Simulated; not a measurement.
# Be7, a composed functional: a self-consistent calculation at fixed positions

Program: an electronic-structure code (development build), plane waves with its own PAW datasets. The system is an isolated atom, molecule or cluster in a periodic box.

## Input

Lengths are in Å, energies in eV and positions fractional. Keys for the starting density, mixing and convergence are left out.

```yaml
crystal:
  lattice:
    - [12.558726, 0.0, 0.0]
    - [0.0, 12.395539, 0.0]
    - [0.0, 0.0, 12.609731]
  atoms:
    - { symbol: Be, position: [0.526450912, 0.435020011, 0.351228541], spin: 0.143 }
    - { symbol: Be, position: [0.390203355, 0.630323253, 0.520428067], spin: 0.143 }
    - { symbol: Be, position: [0.634179671, 0.525079838, 0.426082209], spin: 0.143 }
    - { symbol: Be, position: [0.365820329, 0.470381791, 0.569073853], spin: 0.143 }
    - { symbol: Be, position: [0.606546919, 0.369676747, 0.476125435], spin: 0.143 }
    - { symbol: Be, position: [0.479034003, 0.561591076, 0.648771459], spin: 0.143 }
    - { symbol: Be, position: [0.502557574, 0.502999551, 0.494656128], spin: 0.143 }
kpoints:
  mp_grid: { grid: [1, 1, 1], shift: [0.0, 0.0, 0.0] }
magnetization:
  spin_polarized: true
scf:
  occupations: { method: gaussian, width: 0.0445 }
hamiltonian:
  pseudopotentials: { kind: paw }
  xc: { exchange: pbe, correlation: vwn5 }
basis:
  ecutwfc: 420
total_charge: 1
```

## Result

- Free energy: -652.4957 eV per cell, -93.2137 eV per atom (its zero depends on the PAW datasets)
- Energy extrapolated to zero smearing: -652.4957 eV per cell
- Valence electrons: 13
- k-points at the start of the run: 1
- Spin: collinear
- Total spin moment of the cell: about 3.0 μB

Electrons near each atom are the smooth valence density's integral over a sphere (radii in Å: Be 1.31). The spheres may overlap, only waves up to 11 Å⁻¹ are summed, and the values aren't ionic charges. The spin moments are the program's own, from other spheres that don't overlap.

| Atom | Electrons | Spin moment, μB |
|---|---|---|
| Be 1 | 1.61 | 0.14 |
| Be 2 | 1.45 | 0.17 |
| Be 3 | 1.68 | 0.11 |
| Be 4 | 1.56 | 0.14 |
| Be 5 | 1.52 | 0.15 |
| Be 6 | 1.48 | 0.16 |
| Be 7 | 2.37 | 0.04 |

Long-wave Fourier components of the smooth valence density, as its integral over the cell times exp(-iG·r), in electrons:

| h k l | d, Å | Re | Im |
|---|---|---|---|
| 0 0 1 | 12.610 | -10.4 | -0.17 |
| 1 0 0 | 12.559 | -10.3 | 0.07 |
| 0 1 0 | 12.396 | -10.8 | -0.04 |
| 1 0 1 | 8.898 | 10.0 | 0.10 |
| 1 0 -1 | 8.898 | 6.37 | -0.16 |
| 0 1 1 | 8.840 | 7.52 | 0.16 |
| 0 1 -1 | 8.840 | 9.88 | -0.12 |
| 1 1 0 | 8.822 | 9.89 | -0.04 |
| 1 -1 0 | 8.822 | 7.28 | -0.11 |
| 1 1 1 | 7.229 | -8.49 | -0.14 |
| 1 1 -1 | 7.229 | -7.42 | 0.17 |
| 1 -1 1 | 7.229 | -8.27 | -0.01 |
| 1 -1 -1 | 7.229 | -3.20 | 0.13 |
| 0 0 2 | 6.305 | 5.28 | 0.25 |

This state isn't known to be the ground state.
